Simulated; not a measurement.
# SeBi2O2, r2SCAN: a self-consistent calculation at fixed positions

Program: an electronic-structure code (development build), plane waves with its own PAW datasets. The cell matches entry 1541953 of the Crystallography Open Database, at 1.002 times its volume per atom.

## Input

Lengths are in Å, energies in eV and positions fractional. Keys for the starting density, mixing and convergence are left out.

```yaml
crystal:
  lattice:
    - [0.0, 3.893786, 0.0]
    - [3.893786, 0.0, 0.0]
    - [1.946893, 1.946893, -6.110872]
  atoms:
    - { symbol: Se, position: [0.0, 0.0, 0.0] }
    - { symbol: Bi, position: [0.353, 0.353, 0.294] }
    - { symbol: Bi, position: [0.647, 0.647, 0.706] }
    - { symbol: O, position: [0.5, 0.0, 0.0] }
    - { symbol: O, position: [0.0, 0.5, 0.0] }
kpoints:
  mp_grid: { grid: [5, 5, 3], shift: [0.5, 0.5, 0.5] }
magnetization:
  spin_polarized: false
scf:
  occupations: { method: fermi_dirac }
  lower_state_search: "off"
hamiltonian:
  pseudopotentials: { kind: paw }
  xc: r2scan
basis:
  ecutwfc: 500
```

## Result

- Free energy: -31431.0955 eV per cell, -6286.2191 eV per atom (its zero depends on the PAW datasets)
- Energy extrapolated to zero smearing: -31431.0593 eV per cell
- Valence electrons: 58
- k-points at the start of the run: 24
- Spin: not polarised

Electrons near each atom are the smooth valence density's integral over a sphere (radii in Å: Se 1.40, Bi 1.40, O 0.95). The spheres may overlap, only waves up to 11 Å⁻¹ are summed, and the values aren't ionic charges.

| Atom | Electrons |
|---|---|
| Se 1 | 15.69 |
| Bi 2 | 12.61 |
| Bi 3 | 12.61 |
| O 4 | 5.74 |
| O 5 | 5.74 |

Long-wave Fourier components of the smooth valence density, as its integral over the cell times exp(-iG·r), in electrons:

| h k l | d, Å | Re | Im |
|---|---|---|---|
| 0 0 1 | 6.111 | 18.5 | 0.00 |
| 0 1 0 | 3.710 | 0.70 | 0.00 |
| 0 1 1 | 3.710 | 0.70 | 0.00 |
| 1 0 0 | 3.710 | 0.70 | 0.00 |
| 1 0 1 | 3.710 | 0.70 | 0.00 |
| 0 0 2 | 3.055 | 6.08 | 0.00 |
| 0 1 2 | 2.815 | 23.8 | 0.00 |
| 0 1 -1 | 2.815 | 23.8 | 0.00 |
| 1 0 2 | 2.815 | 23.8 | 0.00 |
| 1 0 -1 | 2.815 | 23.8 | 0.00 |
| 1 1 1 | 2.753 | 16.0 | 0.00 |
| 1 -1 0 | 2.753 | 16.0 | 0.00 |
| 1 1 0 | 2.510 | -1.64 | 0.00 |
| 1 1 2 | 2.510 | -1.64 | 0.00 |

This state isn't known to be the ground state.
